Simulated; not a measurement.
# Se2K3NaO8, PBE: a self-consistent calculation at fixed positions

Program: an electronic-structure code (development build), plane waves with its own PAW datasets. The cell is disordered. It was generated, and needn't be a real material.

## Input

Lengths are in Å, energies in eV and positions fractional. Keys for the starting density, mixing and convergence are left out.

```yaml
crystal:
  lattice:
    - [5.728462, 0.144589, -0.0702]
    - [0.462468, 6.28395, -0.409382]
    - [0.583494, -0.178644, 6.515684]
  atoms:
    - { symbol: Se, position: [0.901138, 0.227103, 0.066452] }
    - { symbol: Se, position: [0.536461, 0.903885, 0.830045] }
    - { symbol: K, position: [0.776922, 0.458128, 0.697725] }
    - { symbol: K, position: [0.294818, 0.533286, 0.405638] }
    - { symbol: K, position: [0.540726, 0.001655, 0.295216] }
    - { symbol: Na, position: [0.241232, 0.594518, 0.919142] }
    - { symbol: O, position: [0.55726, 0.225589, 0.957495] }
    - { symbol: O, position: [0.849743, 0.683017, 0.373608] }
    - { symbol: O, position: [0.018504, 0.898582, 0.155966] }
    - { symbol: O, position: [0.825408, 0.723, 0.032176] }
    - { symbol: O, position: [0.854258, 0.051882, 0.77735] }
    - { symbol: O, position: [0.265765, 0.252251, 0.080043] }
    - { symbol: O, position: [0.042967, 0.816004, 0.683389] }
    - { symbol: O, position: [0.231218, 0.175065, 0.776165] }
kpoints:
  mp_grid: { grid: [3, 3, 3], shift: [0.0, 0.0, 0.5] }
magnetization:
  spin_polarized: false
scf:
  occupations: { method: fermi_dirac }
  lower_state_search: "off"
hamiltonian:
  pseudopotentials: { kind: paw }
  xc: pbe
basis:
  ecutwfc: 420
```

## Result

- Free energy: -21555.1308 eV per cell, -1539.6522 eV per atom (its zero depends on the PAW datasets)
- Energy extrapolated to zero smearing: -21554.9410 eV per cell
- Valence electrons: 116
- k-points at the start of the run: 14
- Spin: not polarised

Electrons near each atom are the smooth valence density's integral over a sphere (radii in Å: Se 1.40, K 1.40, Na 1.40, O 0.95). The spheres may overlap, only waves up to 11 Å⁻¹ are summed, and the values aren't ionic charges.

| Atom | Electrons |
|---|---|
| Se 1 | 14.79 |
| Se 2 | 14.75 |
| K 3 | 7.93 |
| K 4 | 7.86 |
| K 5 | 7.91 |
| Na 6 | 8.32 |
| O 7 | 5.48 |
| O 8 | 5.30 |
| O 9 | 5.30 |
| O 10 | 5.32 |
| O 11 | 5.38 |
| O 12 | 5.44 |
| O 13 | 5.32 |
| O 14 | 5.32 |

Long-wave Fourier components of the smooth valence density, as its integral over the cell times exp(-iG·r), in electrons:

| h k l | d, Å | Re | Im |
|---|---|---|---|
| 0 0 1 | 6.497 | 31.0 | 11.6 |
| 0 1 0 | 6.256 | 12.2 | -0.54 |
| 1 0 0 | 5.682 | 5.42 | 8.06 |
| 0 1 -1 | 4.733 | 14.9 | -19.1 |
| 1 0 1 | 4.470 | 2.26 | -3.52 |
| 1 1 0 | 4.448 | -8.68 | 8.17 |
| 0 1 1 | 4.309 | 7.06 | -9.76 |
| 1 0 -1 | 4.106 | 3.85 | 9.52 |
| 1 -1 0 | 4.000 | -6.92 | 10.2 |
| 1 1 1 | 3.671 | 7.22 | -2.56 |
| 1 1 -1 | 3.669 | -4.81 | -1.27 |
| 1 -1 1 | 3.604 | -4.40 | 5.86 |
| 0 0 2 | 3.248 | -4.62 | 8.20 |
| 1 -1 -1 | 3.237 | -3.43 | 16.8 |

This state isn't known to be the ground state.
